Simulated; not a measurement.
# Cl2B2N2H10, PBE: a self-consistent calculation at fixed positions

Program: an electronic-structure code (development build), plane waves with its own PAW datasets. The cell is strained, with displaced atoms. It was generated, and needn't be a real material.

## Input

Lengths are in Å, energies in eV and positions fractional. Keys for the starting density, mixing and convergence are left out.

```yaml
crystal:
  lattice:
    - [3.247927, 2.890651, 0.020441]
    - [3.355317, -3.01218, -0.023322]
    - [0.003563, -0.061261, -7.671362]
  atoms:
    - { symbol: Cl, position: [0.668041, 0.34399, 0.150799] }
    - { symbol: Cl, position: [0.363049, 0.643517, 0.651906] }
    - { symbol: B, position: [0.85744, 0.149169, 0.978149] }
    - { symbol: B, position: [0.140197, 0.867636, 0.471742] }
    - { symbol: "N", position: [0.102428, 0.892397, 0.049963] }
    - { symbol: "N", position: [0.891596, 0.09856, 0.542171] }
    - { symbol: H, position: [0.971713, 0.306969, 0.911785] }
    - { symbol: H, position: [0.029484, 0.677966, 0.413965] }
    - { symbol: H, position: [0.69945, 0.031222, 0.907237] }
    - { symbol: H, position: [0.325877, 0.975254, 0.422845] }
    - { symbol: H, position: [0.205663, 0.791735, 0.953753] }
    - { symbol: H, position: [0.785807, 0.194174, 0.453792] }
    - { symbol: H, position: [0.006289, 0.745473, 0.12423] }
    - { symbol: H, position: [0.968293, 0.247764, 0.625242] }
    - { symbol: H, position: [0.249162, 0.997627, 0.12339] }
    - { symbol: H, position: [0.747544, 0.006986, 0.621642] }
kpoints:
  mp_grid: { grid: [4, 4, 3], shift: [0.5, 0.5, 0.5] }
magnetization:
  spin_polarized: false
scf:
  occupations: { method: cold, width: 0.0275 }
  lower_state_search: "off"
hamiltonian:
  pseudopotentials: { kind: paw }
  xc: pbe
basis:
  ecutwfc: 420
```

## Result

- Free energy: -3402.5922 eV per cell, -212.6620 eV per atom (its zero depends on the PAW datasets)
- Energy extrapolated to zero smearing: -3402.5922 eV per cell
- Valence electrons: 40
- k-points at the start of the run: 24
- Spin: not polarised

Electrons near each atom are the smooth valence density's integral over a sphere (radii in Å: Cl 1.28, B 1.15, N 1.02, H 0.66). The spheres may overlap, only waves up to 11 Å⁻¹ are summed, and the values aren't ionic charges.

| Atom | Electrons |
|---|---|
| Cl 1 | 6.43 |
| Cl 2 | 6.33 |
| B 3 | 4.24 |
| B 4 | 4.04 |
| N 5 | 5.71 |
| N 6 | 5.81 |
| H 7 | 0.94 |
| H 8 | 0.87 |
| H 9 | 0.93 |
| H 10 | 0.93 |
| H 11 | 1.07 |
| H 12 | 1.22 |
| H 13 | 0.99 |
| H 14 | 0.96 |
| H 15 | 0.97 |
| H 16 | 0.99 |

Long-wave Fourier components of the smooth valence density, as its integral over the cell times exp(-iG·r), in electrons:

| h k l | d, Å | Re | Im |
|---|---|---|---|
| 0 0 1 | 7.671 | -0.05 | -0.19 |
| 0 1 0 | 4.481 | 6.18 | -0.25 |
| 1 0 0 | 4.321 | 6.11 | 0.86 |
| 0 1 1 | 3.889 | -2.88 | -2.36 |
| 0 1 -1 | 3.849 | 2.45 | -1.65 |
| 0 0 2 | 3.835 | 9.86 | -10.8 |
| 1 0 -1 | 3.782 | -1.92 | 2.58 |
| 1 0 1 | 3.747 | 3.15 | 0.96 |
| 1 1 0 | 3.300 | 19.1 | -0.14 |
| 1 1 1 | 3.032 | 0.01 | -0.27 |
| 1 1 -1 | 3.031 | 0.20 | -0.20 |
| 1 -1 0 | 2.950 | -3.81 | 0.41 |
| 0 1 2 | 2.931 | 8.27 | 1.24 |
| 0 1 -2 | 2.897 | 7.94 | -1.38 |

This state isn't known to be the ground state.
